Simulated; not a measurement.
# Cr2Na2O4, r2SCAN +U: a self-consistent calculation at fixed positions

Program: an electronic-structure code (development build), plane waves with its own PAW datasets. The cell is a known structure type with other elements put in, at an estimated volume. It was generated, and needn't be a real material.

## Input

Lengths are in Å, energies in eV and positions fractional. Keys for the starting density, mixing and convergence are left out.

```yaml
crystal:
  lattice:
    - [1.503449, 2.604049, 0.0]
    - [-1.503449, 2.604049, 0.0]
    - [0.0, -3.472058, 10.95336]
  symmetry: { detect: false, time_reversal: true }
  atoms:
    - { symbol: Cr, position: [0.5, 0.5, 0.25], spin: 3.0 }
    - { symbol: Cr, position: [0.5, 0.5, 0.75], spin: 3.0 }
    - { symbol: Na, position: [0.0, 0.0, 0.0] }
    - { symbol: Na, position: [0.0, 0.0, 0.5] }
    - { symbol: O, position: [0.235, 0.235, 0.3525] }
    - { symbol: O, position: [0.235, 0.235, 0.8525] }
    - { symbol: O, position: [0.765, 0.765, 0.1475] }
    - { symbol: O, position: [0.765, 0.765, 0.6475] }
kpoints:
  mp_grid: { grid: [7, 7, 2], shift: [0.0, 0.0, 0.5] }
magnetization:
  spin_polarized: true
scf:
  occupations: { method: fermi_dirac, width: 0.1291 }
  lower_state_search: standard
hamiltonian:
  pseudopotentials: { kind: paw }
  xc: r2scan
  hubbard:
    projectors: atomic
    sites: [{ species: Cr, l: d, u_eff: 2.33 }]
    double_counting: amf
basis:
  ecutwfc: 500
```

## Result

- Free energy: -12025.5324 eV per cell, -1503.1916 eV per atom (its zero depends on the PAW datasets)
- Energy extrapolated to zero smearing: -12025.5324 eV per cell
- Valence electrons: 70
- k-points at the start of the run: 49
- Spin: collinear
- Total spin moment of the cell: about 0.0 μB

Electrons near each atom are the smooth valence density's integral over a sphere (radii in Å: Cr 1.40, Na 1.40, O 0.95). The spheres may overlap, only waves up to 11 Å⁻¹ are summed, and the values aren't ionic charges. The spin moments are the program's own, from other spheres that don't overlap.

| Atom | Electrons | Spin moment, μB |
|---|---|---|
| Cr 1 | 13.61 | -2.41 |
| Cr 2 | 13.61 | 2.41 |
| Na 3 | 8.50 | 0.00 |
| Na 4 | 8.50 | 0.00 |
| O 5 | 5.73 | -0.08 |
| O 6 | 5.73 | 0.08 |
| O 7 | 5.73 | -0.08 |
| O 8 | 5.73 | 0.08 |

Long-wave Fourier components of the smooth valence density, as its integral over the cell times exp(-iG·r), in electrons:

| h k l | d, Å | Re | Im |
|---|---|---|---|
| 0 0 2 | 5.477 | -14.3 | 0.00 |
| 0 0 4 | 2.738 | 15.8 | 0.00 |
| 0 1 0 | 2.572 | -2.64 | 0.00 |
| 1 0 0 | 2.572 | -2.64 | 0.00 |
| 1 1 -2 | 2.572 | -2.64 | 0.00 |
| 1 1 0 | 2.482 | 13.1 | 0.00 |
| 0 1 -2 | 2.482 | 13.1 | 0.00 |
| 1 0 -2 | 2.482 | 13.1 | 0.00 |
| 0 1 2 | 2.199 | 38.8 | 0.00 |
| 1 0 2 | 2.199 | 38.8 | 0.00 |
| 1 1 -4 | 2.199 | 38.8 | 0.00 |
| 1 1 2 | 2.041 | 2.89 | 0.00 |
| 0 1 -4 | 2.041 | 2.89 | 0.00 |
| 1 0 -4 | 2.041 | 2.89 | 0.00 |

This state isn't known to be the ground state.
